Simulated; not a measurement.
# Ir2Rb6, PBE: a self-consistent calculation at fixed positions

Program: an electronic-structure code (development build), plane waves with its own PAW datasets. The cell is a known structure type with other elements put in, at an estimated volume. It was generated, and needn't be a real material.

## Input

Lengths are in Å, energies in eV and positions fractional. Keys for the starting density, mixing and convergence are left out.

```yaml
crystal:
  lattice:
    - [5.93325401, 0.0, 0.0]
    - [-2.9666265, 5.13835269, 0.0]
    - [0.0, 0.0, 10.51946681]
  atoms:
    - { symbol: Ir, position: [0.3333, 0.6667, 0.25], spin: 1, spin_axis: [1.0, 0.0, 0.0] }
    - { symbol: Ir, position: [0.6666, 0.3333, 0.75], spin: 1, spin_axis: [-0.5, 0.86602, 0.0] }
    - { symbol: Rb, position: [0.0, 0.0, 0.25] }
    - { symbol: Rb, position: [0.0, 0.0, 0.75] }
    - { symbol: Rb, position: [0.3333, 0.6667, 0.5833] }
    - { symbol: Rb, position: [0.6666, 0.3333, 0.0833] }
    - { symbol: Rb, position: [0.3333, 0.6667, 0.9167] }
    - { symbol: Rb, position: [0.6667, 0.3334, 0.4167] }
kpoints:
  mp_grid: { grid: [4, 4, 2], shift: [0.0, 0.0, 0.0] }
magnetization:
  noncollinear: true
  spin_orbit: false
scf:
  occupations: { method: cold, width: 0.0109 }
hamiltonian:
  pseudopotentials: { kind: paw }
  xc: pbe
basis:
  ecutwfc: 420
```

## Result

- Free energy: -43468.7982 eV per cell, -5433.5998 eV per atom (its zero depends on the PAW datasets)
- Energy extrapolated to zero smearing: -43468.7981 eV per cell
- Valence electrons: 88
- k-points at the start of the run: 20
- Spin: spinor wavefunctions
- Total spin moment of the cell: about (0.0, 0.1, 0.0) μB

Electrons near each atom are the smooth valence density's integral over a sphere (radii in Å: Ir 1.40, Rb 1.40). The spheres may overlap, only waves up to 11 Å⁻¹ are summed, and the values aren't ionic charges. The spin moments are the program's own, under a smooth weight round each atom that overlaps its neighbours', so an atom can show some of a neighbour's spin and they needn't add up to the total.

| Atom | Electrons | Spin moment (x, y, z), μB |
|---|---|---|
| Ir 1 | 15.71 | 0.02, 0.04, 0.00 |
| Ir 2 | 15.71 | 0.02, 0.04, 0.00 |
| Rb 3 | 7.49 | 0.00, 0.00, 0.00 |
| Rb 4 | 7.49 | 0.00, 0.00, 0.00 |
| Rb 5 | 7.48 | 0.00, 0.00, 0.00 |
| Rb 6 | 7.48 | 0.00, 0.00, 0.00 |
| Rb 7 | 7.48 | 0.00, 0.00, 0.00 |
| Rb 8 | 7.48 | 0.00, 0.00, 0.00 |

Long-wave Fourier components of the smooth valence density, as its integral over the cell times exp(-iG·r), in electrons:

| h k l | d, Å | Re | Im |
|---|---|---|---|
| 0 0 2 | 5.260 | -29.2 | 0.00 |
| 0 1 0 | 5.138 | -14.5 | 0.00 |
| 1 0 0 | 5.138 | -14.5 | -0.01 |
| 1 -1 0 | 5.138 | -14.5 | -0.01 |
| 0 1 1 | 4.617 | 13.1 | 0.00 |
| 0 1 -1 | 4.617 | -13.1 | 0.00 |
| 1 0 1 | 4.617 | -13.1 | -0.01 |
| 1 0 -1 | 4.617 | 13.1 | 0.00 |
| 1 -1 1 | 4.617 | 13.1 | 0.00 |
| 1 -1 -1 | 4.617 | -13.1 | 0.00 |
| 0 1 2 | 3.675 | -3.72 | 0.00 |
| 0 1 -2 | 3.675 | -3.72 | 0.00 |
| 1 0 2 | 3.675 | -3.71 | 0.01 |
| 1 0 -2 | 3.675 | -3.71 | 0.00 |

This state isn't known to be the ground state.
